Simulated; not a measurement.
# Sc2Au2, r2SCAN with spin-orbit coupling: a self-consistent calculation at fixed positions

Program: an electronic-structure code (development build), plane waves with its own PAW datasets. The cell is strained, with displaced atoms. It was generated, and needn't be a real material.

## Input

Lengths are in Å, energies in eV and positions fractional. Keys for the starting density, mixing and convergence are left out.

```yaml
crystal:
  lattice:
    - [6.619762, 0.024465, -0.05088]
    - [0.012232, 3.340254, 0.024369]
    - [-0.02544, 0.024369, 3.487817]
  atoms:
    - { symbol: Sc, position: [0.245924, 0.500937, 0.520226] }
    - { symbol: Sc, position: [0.757232, 0.499861, 0.499181] }
    - { symbol: Au, position: [0.997225, 0.994227, 0.992532] }
    - { symbol: Au, position: [0.491818, 0.002846, 0.980285] }
kpoints:
  mp_grid: { grid: [3, 5, 5], shift: [0.0, 0.5, 0.5] }
magnetization:
  noncollinear: true
  spin_orbit: true
scf:
  occupations: { method: fermi_dirac }
hamiltonian:
  pseudopotentials: { kind: paw_fr }
  xc: r2scan
basis:
  ecutwfc: 500
```

## Result

- Free energy: -30560.3707 eV per cell, -7640.0927 eV per atom (its zero depends on the PAW datasets)
- Energy extrapolated to zero smearing: -30560.3117 eV per cell
- Valence electrons: 60
- k-points at the start of the run: 38
- Spin: spinor wavefunctions, with every site's spin moment under 0.01 μB

Electrons near each atom are the smooth valence density's integral over a sphere (radii in Å: Sc 1.40, Au 1.40). The spheres may overlap, only waves up to 11 Å⁻¹ are summed, and the values aren't ionic charges.

| Atom | Electrons |
|---|---|
| Sc 1 | 9.50 |
| Sc 2 | 9.47 |
| Au 3 | 18.01 |
| Au 4 | 17.96 |

Long-wave Fourier components of the smooth valence density, as its integral over the cell times exp(-iG·r), in electrons:

| h k l | d, Å | Re | Im |
|---|---|---|---|
| 1 0 0 | 6.619 | 0.70 | -0.59 |
| 0 0 1 | 3.487 | 12.2 | 3.15 |
| 0 1 0 | 3.340 | 12.0 | 0.27 |
| 2 0 0 | 3.309 | 11.9 | 2.04 |
| 1 0 -1 | 3.105 | -1.29 | 0.47 |
| 1 0 1 | 3.066 | 0.54 | -1.35 |
| 1 1 0 | 2.991 | -0.41 | 0.25 |
| 1 -1 0 | 2.973 | -0.46 | -1.02 |
| 0 1 1 | 2.430 | 28.7 | 1.12 |
| 2 0 -1 | 2.419 | 28.6 | 0.11 |
| 0 1 -1 | 2.395 | 28.2 | -0.81 |
| 2 0 1 | 2.383 | 27.9 | 1.99 |
| 2 1 0 | 2.360 | 27.8 | 1.18 |
| 2 -1 0 | 2.342 | 27.5 | 0.89 |

This state isn't known to be the ground state.
